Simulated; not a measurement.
# Tb2Cl2F2, PBE: a self-consistent calculation at fixed positions

Program: an electronic-structure code (development build), plane waves with its own PAW datasets. The cell is a known structure type with other elements put in, then strained and with its atoms displaced. It was generated, and needn't be a real material.

## Input

Lengths are in Å, energies in eV and positions fractional. Keys for the starting density, mixing and convergence are left out.

```yaml
crystal:
  lattice:
    - [3.990106, 0.025628, 0.098012]
    - [0.025628, 3.941998, 0.032261]
    - [0.17161, 0.056486, 6.85938]
  atoms:
    - { symbol: Tb, position: [0.265492, 0.242839, 0.19504] }
    - { symbol: Tb, position: [0.789659, 0.740951, 0.814598] }
    - { symbol: Cl, position: [0.366331, 0.338092, 0.646065] }
    - { symbol: Cl, position: [0.685019, 0.762107, 0.370211] }
    - { symbol: F, position: [0.698676, 0.190215, 0.027453] }
    - { symbol: F, position: [0.246507, 0.763756, 0.970533] }
kpoints:
  mp_grid: { grid: [5, 5, 3], shift: [0.5, 0.5, 0.0] }
magnetization:
  spin_polarized: false
scf:
  occupations: { method: cold, width: 0.0295 }
  lower_state_search: "off"
hamiltonian:
  pseudopotentials: { kind: paw }
  xc: pbe
basis:
  ecutwfc: 420
```

## Result

- Free energy: -23663.0522 eV per cell, -3943.8420 eV per atom (its zero depends on the PAW datasets)
- Energy extrapolated to zero smearing: -23663.0487 eV per cell
- Valence electrons: 66
- k-points at the start of the run: 38
- Spin: not polarised

Electrons near each atom are the smooth valence density's integral over a sphere (radii in Å: Tb 1.40, Cl 1.28, F 0.96). The spheres may overlap, only waves up to 11 Å⁻¹ are summed, and the values aren't ionic charges.

| Atom | Electrons |
|---|---|
| Tb 1 | 17.05 |
| Tb 2 | 17.03 |
| Cl 3 | 6.31 |
| Cl 4 | 6.28 |
| F 5 | 6.80 |
| F 6 | 6.77 |

Long-wave Fourier components of the smooth valence density, as its integral over the cell times exp(-iG·r), in electrons:

| h k l | d, Å | Re | Im |
|---|---|---|---|
| 0 0 1 | 6.852 | 17.5 | 0.13 |
| 1 0 0 | 3.986 | -4.87 | 0.14 |
| 0 1 0 | 3.941 | 0.48 | 1.10 |
| 1 0 1 | 3.522 | -14.4 | 2.98 |
| 0 1 1 | 3.440 | -16.4 | -3.13 |
| 0 0 2 | 3.426 | -9.35 | 1.43 |
| 0 1 -1 | 3.393 | 23.6 | 3.90 |
| 1 0 -1 | 3.374 | 18.0 | -3.80 |
| 1 1 0 | 2.820 | -16.9 | 7.84 |
| 1 -1 0 | 2.786 | 17.0 | -4.28 |
| 1 0 2 | 2.664 | -17.5 | 5.18 |
| 1 1 1 | 2.651 | -0.12 | 4.91 |
| 0 1 2 | 2.606 | -20.2 | 2.06 |
| 1 -1 1 | 2.602 | -2.76 | -2.87 |

This state isn't known to be the ground state.
